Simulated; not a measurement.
# Cu2CaS2, PBE: a self-consistent calculation at fixed positions

Program: an electronic-structure code (development build), plane waves with its own PAW datasets. The cell is strained, with displaced atoms. It was generated, and needn't be a real material.

## Input

Lengths are in Å, energies in eV and positions fractional. Keys for the starting density, mixing and convergence are left out.

```yaml
crystal:
  lattice:
    - [2.008052, 3.423897, 0.015175]
    - [-2.032331, 3.437914, 0.015925]
    - [-0.001242, 0.029727, 6.573252]
  atoms:
    - { symbol: Cu, position: [0.323733, 0.342949, 0.382581] }
    - { symbol: Cu, position: [0.67318, 0.661421, 0.619574] }
    - { symbol: Ca, position: [0.002853, 0.005964, 0.007874] }
    - { symbol: S, position: [0.330361, 0.322953, 0.744385] }
    - { symbol: S, position: [0.690683, 0.652155, 0.253868] }
kpoints:
  mp_grid: { grid: [5, 5, 3], shift: [0.5, 0.0, 0.5] }
magnetization:
  spin_polarized: false
scf:
  occupations: { method: gaussian, width: 0.0254 }
  lower_state_search: "off"
hamiltonian:
  pseudopotentials: { kind: paw }
  xc: pbe
basis:
  ecutwfc: 420
```

## Result

- Free energy: -16875.9386 eV per cell, -3375.1877 eV per atom (its zero depends on the PAW datasets)
- Energy extrapolated to zero smearing: -16875.9386 eV per cell
- Valence electrons: 60
- k-points at the start of the run: 38
- Spin: not polarised

Electrons near each atom are the smooth valence density's integral over a sphere (radii in Å: Cu 1.40, Ca 1.40, S 1.32). The spheres may overlap, only waves up to 11 Å⁻¹ are summed, and the values aren't ionic charges.

| Atom | Electrons |
|---|---|
| Cu 1 | 18.51 |
| Cu 2 | 18.49 |
| Ca 3 | 8.46 |
| S 4 | 5.44 |
| S 5 | 5.46 |

Long-wave Fourier components of the smooth valence density, as its integral over the cell times exp(-iG·r), in electrons:

| h k l | d, Å | Re | Im |
|---|---|---|---|
| 0 0 1 | 6.573 | -18.0 | -0.24 |
| 0 1 0 | 3.492 | -13.8 | -0.27 |
| 1 0 0 | 3.471 | -10.6 | -0.06 |
| 1 1 0 | 3.431 | -12.9 | -0.34 |
| 0 0 2 | 3.287 | 2.37 | -0.71 |
| 0 1 1 | 3.090 | 5.41 | 0.01 |
| 0 1 -1 | 3.078 | 29.6 | -0.49 |
| 1 0 1 | 3.075 | 2.81 | -0.71 |
| 1 0 -1 | 3.064 | 28.4 | 1.00 |
| 1 1 1 | 3.053 | 29.3 | -0.98 |
| 1 1 -1 | 3.030 | 3.82 | -0.02 |
| 0 1 2 | 2.399 | 26.6 | -1.04 |
| 1 0 2 | 2.392 | 27.8 | -0.69 |
| 0 1 -2 | 2.388 | -16.6 | 0.40 |

This state isn't known to be the ground state.
